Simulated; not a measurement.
# Zr2Sb2Te8, PBE: a self-consistent calculation at fixed positions

Program: an electronic-structure code (development build), plane waves with its own PAW datasets. The cell is a known structure type with other elements put in, then strained and with its atoms displaced. It was generated, and needn't be a real material.

## Input

Lengths are in Å, energies in eV and positions fractional. Keys for the starting density, mixing and convergence are left out.

```yaml
crystal:
  lattice:
    - [3.938313, -0.004995, 0.065229]
    - [1.979154, -8.115499, 0.125357]
    - [-0.180238, 0.128034, -11.225212]
  atoms:
    - { symbol: Zr, position: [0.337916, 0.298524, 0.252976] }
    - { symbol: Zr, position: [0.638604, 0.723572, 0.718064] }
    - { symbol: Sb, position: [0.223925, 0.546219, 0.046924] }
    - { symbol: Sb, position: [0.733611, 0.467318, 0.521686] }
    - { symbol: Te, position: [0.041147, 0.040645, 0.24302] }
    - { symbol: Te, position: [0.982797, 0.971522, 0.738786] }
    - { symbol: Te, position: [0.942413, 0.241099, 0.036724] }
    - { symbol: Te, position: [0.121089, 0.771395, 0.542404] }
    - { symbol: Te, position: [0.675791, 0.548241, 0.301898] }
    - { symbol: Te, position: [0.310736, 0.435935, 0.780967] }
    - { symbol: Te, position: [0.375809, 0.248464, 0.49736] }
    - { symbol: Te, position: [0.58952, 0.744137, 0.000392] }
kpoints:
  mp_grid: { grid: [5, 3, 2], shift: [0.0, 0.5, 0.0] }
magnetization:
  spin_polarized: false
scf:
  occupations: { method: fermi_dirac }
  lower_state_search: "off"
hamiltonian:
  pseudopotentials: { kind: paw }
  xc: pbe
basis:
  ecutwfc: 420
```

## Result

- Free energy: -77177.6602 eV per cell, -6431.4717 eV per atom (its zero depends on the PAW datasets)
- Energy extrapolated to zero smearing: -77177.5402 eV per cell
- Valence electrons: 182
- k-points at the start of the run: 16
- Spin: not polarised

Electrons near each atom are the smooth valence density's integral over a sphere (radii in Å: Zr 1.40, Sb 1.40, Te 1.40). The spheres may overlap, only waves up to 11 Å⁻¹ are summed, and the values aren't ionic charges.

| Atom | Electrons |
|---|---|
| Zr 1 | 10.15 |
| Zr 2 | 10.10 |
| Sb 3 | 13.24 |
| Sb 4 | 13.34 |
| Te 5 | 14.15 |
| Te 6 | 14.21 |
| Te 7 | 14.09 |
| Te 8 | 14.25 |
| Te 9 | 14.32 |
| Te 10 | 14.07 |
| Te 11 | 14.30 |
| Te 12 | 14.27 |

Long-wave Fourier components of the smooth valence density, as its integral over the cell times exp(-iG·r), in electrons:

| h k l | d, Å | Re | Im |
|---|---|---|---|
| 0 0 1 | 11.219 | -5.13 | -1.68 |
| 0 1 0 | 8.111 | -28.0 | -1.13 |
| 0 1 -1 | 6.646 | 22.5 | -1.14 |
| 0 1 1 | 6.503 | -20.7 | 6.39 |
| 0 0 2 | 5.609 | 4.62 | -15.8 |
| 0 1 -2 | 4.663 | -24.4 | 8.76 |
| 0 1 2 | 4.565 | -12.8 | -2.95 |
| 0 2 0 | 4.056 | -2.03 | 1.21 |
| 0 2 -1 | 3.842 | 18.3 | -8.32 |
| 1 1 0 | 3.827 | 16.4 | -6.84 |
| 1 0 0 | 3.824 | 5.72 | -8.33 |
| 0 2 1 | 3.787 | -21.6 | -13.2 |
| 0 0 3 | 3.740 | 6.52 | -5.28 |
| 1 1 -1 | 3.664 | 14.8 | -8.65 |

This state isn't known to be the ground state.
